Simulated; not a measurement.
# K2OsN2Cl4, a composed functional: a self-consistent calculation at fixed positions

Program: an electronic-structure code (development build), plane waves with its own PAW datasets. The cell is a known structure type with other elements put in, at an estimated volume. It was generated, and needn't be a real material.

## Input

Lengths are in Å, energies in eV and positions fractional. Keys for the starting density, mixing and convergence are left out.

```yaml
crystal:
  lattice:
    - [-3.49109753, 3.49109753, 4.37048802]
    - [3.49109753, -3.49109753, 4.37048802]
    - [3.49109753, 3.49109753, -4.37048802]
  atoms:
    - { symbol: K, position: [0.75, 0.25, 0.5] }
    - { symbol: K, position: [0.25, 0.75, 0.5] }
    - { symbol: Os, position: [0.0, 0.0, 0.0] }
    - { symbol: "N", position: [0.1999, 0.1999, 0.0] }
    - { symbol: "N", position: [0.8001, 0.8001, 0.0] }
    - { symbol: Cl, position: [0.2406, 0.2406, 0.4812] }
    - { symbol: Cl, position: [0.2406, 0.7594, 0.0] }
    - { symbol: Cl, position: [0.7594, 0.7594, 0.5188] }
    - { symbol: Cl, position: [0.7594, 0.2406, 0.0] }
kpoints:
  mp_grid: { grid: [4, 4, 4], shift: [0.0, 0.0, 0.0] }
magnetization:
  spin_polarized: false
scf:
  occupations: { method: tetrahedron }
  lower_state_search: "off"
hamiltonian:
  pseudopotentials: { kind: paw }
  xc: { exchange: pbe, correlation: pbe }
basis:
  ecutwfc: 420
```

## Result

- Free energy: -19548.8065 eV per cell, -2172.0896 eV per atom (its zero depends on the PAW datasets)
- Valence electrons: 72
- k-points at the start of the run: 13
- Spin: not polarised

Electrons near each atom are the smooth valence density's integral over a sphere (radii in Å: K 1.40, Os 1.40, N 1.02, Cl 1.28). The spheres may overlap, only waves up to 11 Å⁻¹ are summed, and the values aren't ionic charges.

| Atom | Electrons |
|---|---|
| K 1 | 7.80 |
| K 2 | 7.80 |
| Os 3 | 15.81 |
| N 4 | 4.77 |
| N 5 | 4.77 |
| Cl 6 | 6.24 |
| Cl 7 | 6.24 |
| Cl 8 | 6.24 |
| Cl 9 | 6.24 |

Long-wave Fourier components of the smooth valence density, as its integral over the cell times exp(-iG·r), in electrons:

| h k l | d, Å | Re | Im |
|---|---|---|---|
| 0 1 -1 | 5.455 | 17.1 | 0.00 |
| 0 1 0 | 5.455 | 17.1 | 0.00 |
| 1 0 0 | 5.455 | 17.1 | 0.00 |
| 1 0 -1 | 5.455 | 17.1 | 0.00 |
| 0 0 1 | 4.937 | 7.48 | 0.00 |
| 1 -1 0 | 4.937 | 7.48 | 0.00 |
| 1 1 -1 | 4.370 | 12.3 | 0.00 |
| 1 -1 1 | 3.491 | 12.2 | 0.00 |
| 1 -1 -1 | 3.491 | 12.2 | 0.00 |
| 0 2 -1 | 3.272 | 14.7 | 0.00 |
| 1 1 0 | 3.272 | 14.7 | 0.00 |
| 1 1 -2 | 3.272 | 14.7 | 0.00 |
| 2 0 -1 | 3.272 | 14.7 | 0.00 |
| 0 1 1 | 2.941 | 9.94 | 0.00 |

This state isn't known to be the ground state.
